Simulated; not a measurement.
# YSb, a composed functional: a self-consistent calculation at fixed positions

Program: an electronic-structure code (development build), plane waves with its own PAW datasets. The cell is a known structure type with other elements put in, at an estimated volume. It was generated, and needn't be a real material.

## Input

Lengths are in Å, energies in eV and positions fractional. Keys for the starting density, mixing and convergence are left out.

```yaml
crystal:
  lattice:
    - [0.0, 3.045855, 3.045855]
    - [3.045855, 0.0, 3.045855]
    - [3.045855, 3.045855, 0.0]
  atoms:
    - { symbol: "Y", position: [0.5, 0.5, 0.5] }
    - { symbol: Sb, position: [0.0, 0.0, 0.0] }
kpoints:
  mp_grid: { grid: [5, 5, 5], shift: [0.0, 0.0, 0.0] }
magnetization:
  spin_polarized: false
scf:
  occupations: { method: fermi_dirac }
  lower_state_search: "off"
hamiltonian:
  pseudopotentials: { kind: paw }
  xc: { exchange: b88, correlation: pbe }
basis:
  ecutwfc: 420
```

## Result

- Free energy: -10369.9122 eV per cell, -5184.9561 eV per atom (its zero depends on the PAW datasets)
- Energy extrapolated to zero smearing: -10369.9050 eV per cell
- Valence electrons: 26
- k-points at the start of the run: 10
- Spin: not polarised

Electrons near each atom are the smooth valence density's integral over a sphere (radii in Å: Y 1.40, Sb 1.40). The spheres may overlap, only waves up to 11 Å⁻¹ are summed, and the values aren't ionic charges.

| Atom | Electrons |
|---|---|
| Y 1 | 8.87 |
| Sb 2 | 13.36 |

Long-wave Fourier components of the smooth valence density, as its integral over the cell times exp(-iG·r), in electrons:

| h k l | d, Å | Re | Im |
|---|---|---|---|
| 0 0 1 | 3.517 | 3.96 | 0.00 |
| 0 1 0 | 3.517 | 3.96 | 0.00 |
| 1 0 0 | 3.517 | 3.96 | 0.00 |
| 1 1 1 | 3.517 | 3.96 | 0.00 |
| 0 1 1 | 3.046 | 14.3 | 0.00 |
| 1 0 1 | 3.046 | 14.3 | 0.00 |
| 1 1 0 | 3.046 | 14.3 | 0.00 |
| 0 1 -1 | 2.154 | 9.63 | 0.00 |
| 1 0 -1 | 2.154 | 9.63 | 0.00 |
| 1 1 2 | 2.154 | 9.63 | 0.00 |
| 1 2 1 | 2.154 | 9.63 | 0.00 |
| 1 -1 0 | 2.154 | 9.63 | 0.00 |
| 2 1 1 | 2.154 | 9.63 | 0.00 |
| 0 1 2 | 1.837 | 2.79 | 0.00 |

This state isn't known to be the ground state.
